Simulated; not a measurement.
# Ag6As2, PBE0: a self-consistent calculation at fixed positions

Program: an electronic-structure code (development build), plane waves with its own PAW datasets. The cell is a known structure type with other elements put in, at an estimated volume. It was generated, and needn't be a real material.

## Input

Lengths are in Å, energies in eV and positions fractional. Keys for the starting density, mixing and convergence are left out.

```yaml
crystal:
  lattice:
    - [4.573423, 0.0, 0.0]
    - [-2.286712, 3.960705, 0.0]
    - [0.0, 0.0, 8.031432]
  atoms:
    - { symbol: Ag, position: [0.0, 0.0, 0.2] }
    - { symbol: Ag, position: [0.0, 0.0, 0.8] }
    - { symbol: As, position: [0.3333, 0.6667, 0.29] }
    - { symbol: As, position: [0.6667, 0.3333, 0.71] }
    - { symbol: Ag, position: [0.3333, 0.6667, 0.58] }
    - { symbol: Ag, position: [0.6667, 0.3333, 0.42] }
    - { symbol: Ag, position: [0.3333, 0.6667, 0.96] }
    - { symbol: Ag, position: [0.6667, 0.3333, 0.04] }
kpoints:
  mp_grid: { grid: [3, 3, 1], shift: [0, 0, 0] }
magnetization:
  spin_polarized: false
scf:
  occupations: { method: fermi_dirac, width: 0.043 }
hamiltonian:
  pseudopotentials: { kind: paw }
  xc: pbe0
basis:
  ecutwfc: 420
```

## Result

The hybrid ran on the mesh above. Its free energy and density were then corrected to a 5×5×3 mesh, by adding the change that a PBE run showed between the two meshes.

- Free energy: -55272.1370 eV per cell, -6909.0171 eV per atom (its zero depends on the PAW datasets)
- Valence electrons: 144
- k-points at the start of the run: 4
- Spin: not polarised

Electrons near each atom are the smooth valence density's integral over a sphere (radii in Å: Ag 1.40, As 1.40). The spheres may overlap, only waves up to 11 Å⁻¹ are summed, and the values aren't ionic charges.

| Atom | Electrons |
|---|---|
| Ag 1 | 18.07 |
| Ag 2 | 18.07 |
| As 3 | 14.19 |
| As 4 | 14.19 |
| Ag 5 | 18.20 |
| Ag 6 | 18.20 |
| Ag 7 | 18.13 |
| Ag 8 | 18.13 |

Long-wave Fourier components of the smooth valence density, as its integral over the cell times exp(-iG·r), in electrons:

| h k l | d, Å | Re | Im |
|---|---|---|---|
| 0 0 1 | 8.031 | 7.32 | 0.00 |
| 0 0 2 | 4.016 | -2.55 | 0.00 |
| 1 0 0 | 3.961 | -11.7 | 0.00 |
| 0 1 0 | 3.961 | -11.7 | 0.00 |
| 1 -1 0 | 3.961 | -11.7 | 0.00 |
| 1 0 1 | 3.552 | 9.30 | 0.00 |
| 1 0 -1 | 3.552 | 11.0 | 0.00 |
| 0 1 1 | 3.552 | 11.0 | 0.00 |
| 0 1 -1 | 3.552 | 9.30 | 0.00 |
| 1 -1 1 | 3.552 | 11.0 | 0.00 |
| 1 -1 -1 | 3.552 | 9.32 | 0.00 |
| 0 1 2 | 2.820 | -28.6 | 0.00 |
| 0 1 -2 | 2.820 | -27.7 | 0.00 |
| 1 0 2 | 2.820 | -27.7 | 0.00 |

This state isn't known to be the ground state.
